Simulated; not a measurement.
# Cu2F4, PBE +U: a self-consistent calculation at fixed positions

Program: an electronic-structure code (development build), plane waves with its own PAW datasets. The cell is a known structure type with other elements put in, at an estimated volume. It was generated, and needn't be a real material.

## Input

Lengths are in Å, energies in eV and positions fractional. Keys for the starting density, mixing and convergence are left out.

```yaml
crystal:
  lattice:
    - [4.78856944, 0.0, 0.0]
    - [0.0, 4.78856944, 0.0]
    - [0.0, 0.0, 3.14777415]
  atoms:
    - { symbol: Cu, position: [0.0, 0.0, 0.0], spin: 1.0 }
    - { symbol: Cu, position: [0.5, 0.5, 0.5], spin: 1.0 }
    - { symbol: F, position: [0.304, 0.304, 0.0] }
    - { symbol: F, position: [0.696, 0.696, 0.0] }
    - { symbol: F, position: [0.804, 0.196, 0.5] }
    - { symbol: F, position: [0.196, 0.804, 0.5] }
kpoints:
  mp_grid: { grid: [4, 4, 6], shift: [0.0, 0.0, 0.5] }
magnetization:
  spin_polarized: true
scf:
  occupations: { method: fermi_dirac }
hamiltonian:
  pseudopotentials: { kind: paw }
  xc: pbe
  hubbard:
    projectors: all-electron-ortho-atomic
    sites: [{ species: Cu, l: d, u_eff: 2.49 }]
basis:
  ecutwfc: 420
```

## Result

- Free energy: -16480.5305 eV per cell, -2746.7551 eV per atom (its zero depends on the PAW datasets)
- Energy extrapolated to zero smearing: -16480.5071 eV per cell
- Valence electrons: 66
- k-points at the start of the run: 18
- Spin: collinear
- Total spin moment of the cell: about 2.0 μB

Electrons near each atom are the smooth valence density's integral over a sphere (radii in Å: Cu 1.40, F 0.96). The spheres may overlap, only waves up to 11 Å⁻¹ are summed, and the values aren't ionic charges. The spin moments are the program's own, from other spheres that don't overlap.

| Atom | Electrons | Spin moment, μB |
|---|---|---|
| Cu 1 | 18.49 | 0.74 |
| Cu 2 | 18.49 | 0.74 |
| F 3 | 6.71 | 0.13 |
| F 4 | 6.71 | 0.13 |
| F 5 | 6.71 | 0.13 |
| F 6 | 6.71 | 0.13 |

Long-wave Fourier components of the smooth valence density, as its integral over the cell times exp(-iG·r), in electrons:

| h k l | d, Å | Re | Im |
|---|---|---|---|
| 1 1 0 | 3.386 | 32.6 | 0.00 |
| 1 -1 0 | 3.386 | 32.6 | 0.00 |
| 0 1 1 | 2.630 | 20.4 | 0.00 |
| 0 1 -1 | 2.630 | 20.4 | 0.00 |
| 1 0 1 | 2.630 | 20.4 | 0.00 |
| 1 0 -1 | 2.630 | 20.4 | 0.00 |
| 0 2 0 | 2.394 | 11.1 | 0.00 |
| 2 0 0 | 2.394 | 11.1 | 0.00 |
| 1 1 1 | 2.305 | -16.3 | 0.00 |
| 1 1 -1 | 2.305 | -16.3 | 0.00 |
| 1 -1 1 | 2.305 | 16.3 | 0.00 |
| 1 -1 -1 | 2.305 | 16.3 | 0.00 |
| 1 2 0 | 2.142 | 10.0 | 0.00 |
| 1 -2 0 | 2.142 | -10.0 | 0.00 |

This state isn't known to be the ground state.
